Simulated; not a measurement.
# Pd5Sr, a composed functional: a self-consistent calculation at fixed positions

Program: an electronic-structure code (development build), plane waves with its own PAW datasets. The cell is a known structure type with other elements put in, at an estimated volume. It was generated, and needn't be a real material.

## Input

Lengths are in Å, energies in eV and positions fractional. Keys for the starting density, mixing and convergence are left out.

```yaml
crystal:
  lattice:
    - [2.6404538, 4.57339522, 0.0]
    - [-2.6404538, 4.57339522, 0.0]
    - [0.0, 0.0, 4.21544455]
  atoms:
    - { symbol: Pd, position: [0.3333, 0.3334, 0.0] }
    - { symbol: Pd, position: [0.6666, 0.6667, 0.0] }
    - { symbol: Sr, position: [0.0, 0.0, 0.0] }
    - { symbol: Pd, position: [0.5, 0.5, 0.5] }
    - { symbol: Pd, position: [0.5, 0.0, 0.5] }
    - { symbol: Pd, position: [0.0, 0.5, 0.5] }
kpoints:
  mp_grid: { grid: [4, 4, 4], shift: [0.0, 0.0, 0.0] }
magnetization:
  spin_polarized: false
scf:
  occupations: { method: gaussian, width: 0.2903 }
  lower_state_search: "off"
hamiltonian:
  pseudopotentials: { kind: paw }
  xc: { exchange: { rpw86: 0.39, b88: 0.61 }, correlation: pbe }
basis:
  ecutwfc: 420
```

## Result

- Free energy: -38574.2909 eV per cell, -6429.0485 eV per atom (its zero depends on the PAW datasets)
- Energy extrapolated to zero smearing: -38574.2089 eV per cell
- Valence electrons: 100
- k-points at the start of the run: 21
- Spin: not polarised

Electrons near each atom are the smooth valence density's integral over a sphere (radii in Å: Pd 1.40, Sr 1.40). The spheres may overlap, only waves up to 11 Å⁻¹ are summed, and the values aren't ionic charges.

| Atom | Electrons |
|---|---|
| Pd 1 | 17.54 |
| Pd 2 | 17.54 |
| Sr 3 | 8.15 |
| Pd 4 | 17.55 |
| Pd 5 | 17.55 |
| Pd 6 | 17.55 |

Long-wave Fourier components of the smooth valence density, as its integral over the cell times exp(-iG·r), in electrons:

| h k l | d, Å | Re | Im |
|---|---|---|---|
| 0 1 0 | 4.573 | -22.7 | 0.00 |
| 1 0 0 | 4.573 | -22.7 | 0.00 |
| 1 1 0 | 4.573 | -22.7 | 0.00 |
| 0 0 1 | 4.215 | -7.77 | 0.00 |
| 0 1 1 | 3.100 | 4.79 | 0.00 |
| 0 1 -1 | 3.100 | 4.79 | 0.00 |
| 1 0 1 | 3.100 | 4.79 | 0.00 |
| 1 0 -1 | 3.100 | 4.79 | 0.00 |
| 1 1 1 | 3.100 | 4.80 | 0.00 |
| 1 1 -1 | 3.100 | 4.80 | 0.00 |
| 1 -1 0 | 2.640 | 14.2 | 0.01 |
| 1 2 0 | 2.640 | 14.2 | -0.01 |
| 2 1 0 | 2.640 | 14.2 | 0.01 |
| 0 2 0 | 2.287 | 20.8 | 0.01 |

This state isn't known to be the ground state.
